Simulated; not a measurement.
# Mg2C2Ni5Pt, r2SCAN: a self-consistent calculation at fixed positions

Program: an electronic-structure code (development build), plane waves with its own PAW datasets. The cell is a crystal's, with a point defect. It was generated, and needn't be a real material.

## Input

Lengths are in Å, energies in eV and positions fractional. Keys for the starting density, mixing and convergence are left out.

```yaml
crystal:
  lattice:
    - [3.851989, -0.003165, -3.878175]
    - [-0.002726, 3.746656, 0.000439]
    - [3.719945, -0.002287, 3.746132]
  atoms:
    - { symbol: Mg, position: [0.999682, 0.989916, 0.993929] }
    - { symbol: Mg, position: [0.508361, 0.974771, 0.482128] }
    - { symbol: C, position: [0.016657, 0.512919, 0.512247] }
    - { symbol: C, position: [0.496207, 0.475021, 0.993422] }
    - { symbol: Ni, position: [0.232925, 0.495978, 0.753225] }
    - { symbol: Ni, position: [0.762807, 0.535053, 0.251158] }
    - { symbol: Ni, position: [0.993508, 0.003287, 0.497281] }
    - { symbol: Pt, position: [0.516821, 0.997942, 0.017754] }
    - { symbol: Ni, position: [0.273614, 0.507876, 0.231446] }
    - { symbol: Ni, position: [0.745916, 0.491113, 0.751308] }
kpoints:
  mp_grid: { grid: [4, 5, 4], shift: [0.5, 0.0, 0.5] }
magnetization:
  spin_polarized: false
scf:
  occupations: { method: gaussian, width: 0.1186 }
  lower_state_search: "off"
hamiltonian:
  pseudopotentials: { kind: paw }
  xc: r2scan
basis:
  ecutwfc: 500
```

## Result

- Free energy: -46118.9785 eV per cell, -4611.8979 eV per atom (its zero depends on the PAW datasets)
- Energy extrapolated to zero smearing: -46118.9609 eV per cell
- Valence electrons: 136
- k-points at the start of the run: 40
- Spin: not polarised

Electrons near each atom are the smooth valence density's integral over a sphere (radii in Å: Mg 1.40, C 1.06, Ni 1.38, Pt 1.40). The spheres may overlap, only waves up to 11 Å⁻¹ are summed, and the values aren't ionic charges.

| Atom | Electrons |
|---|---|
| Mg 1 | 9.36 |
| Mg 2 | 9.38 |
| C 3 | 4.25 |
| C 4 | 4.70 |
| Ni 5 | 18.51 |
| Ni 6 | 18.28 |
| Ni 7 | 18.33 |
| Pt 8 | 17.94 |
| Ni 9 | 18.42 |
| Ni 10 | 18.31 |

Long-wave Fourier components of the smooth valence density, as its integral over the cell times exp(-iG·r), in electrons:

| h k l | d, Å | Re | Im |
|---|---|---|---|
| 1 0 0 | 5.466 | 1.47 | 2.57 |
| 0 0 1 | 5.279 | 0.98 | -2.13 |
| 1 0 -1 | 3.810 | -18.4 | -6.18 |
| 1 0 1 | 3.784 | -17.6 | 3.27 |
| 0 1 0 | 3.747 | -21.6 | 4.20 |
| 1 -1 0 | 3.092 | 4.60 | 3.03 |
| 1 1 0 | 3.089 | 0.65 | 2.22 |
| 0 1 -1 | 3.057 | -9.49 | 1.94 |
| 0 1 1 | 3.054 | 0.42 | -3.50 |
| 2 0 0 | 2.733 | -10.8 | 0.41 |
| 1 -1 -1 | 2.672 | -5.37 | 2.65 |
| 1 1 -1 | 2.671 | -5.10 | 1.06 |
| 1 -1 1 | 2.664 | -4.67 | -2.79 |
| 1 1 1 | 2.661 | -4.52 | 5.96 |

This state isn't known to be the ground state.
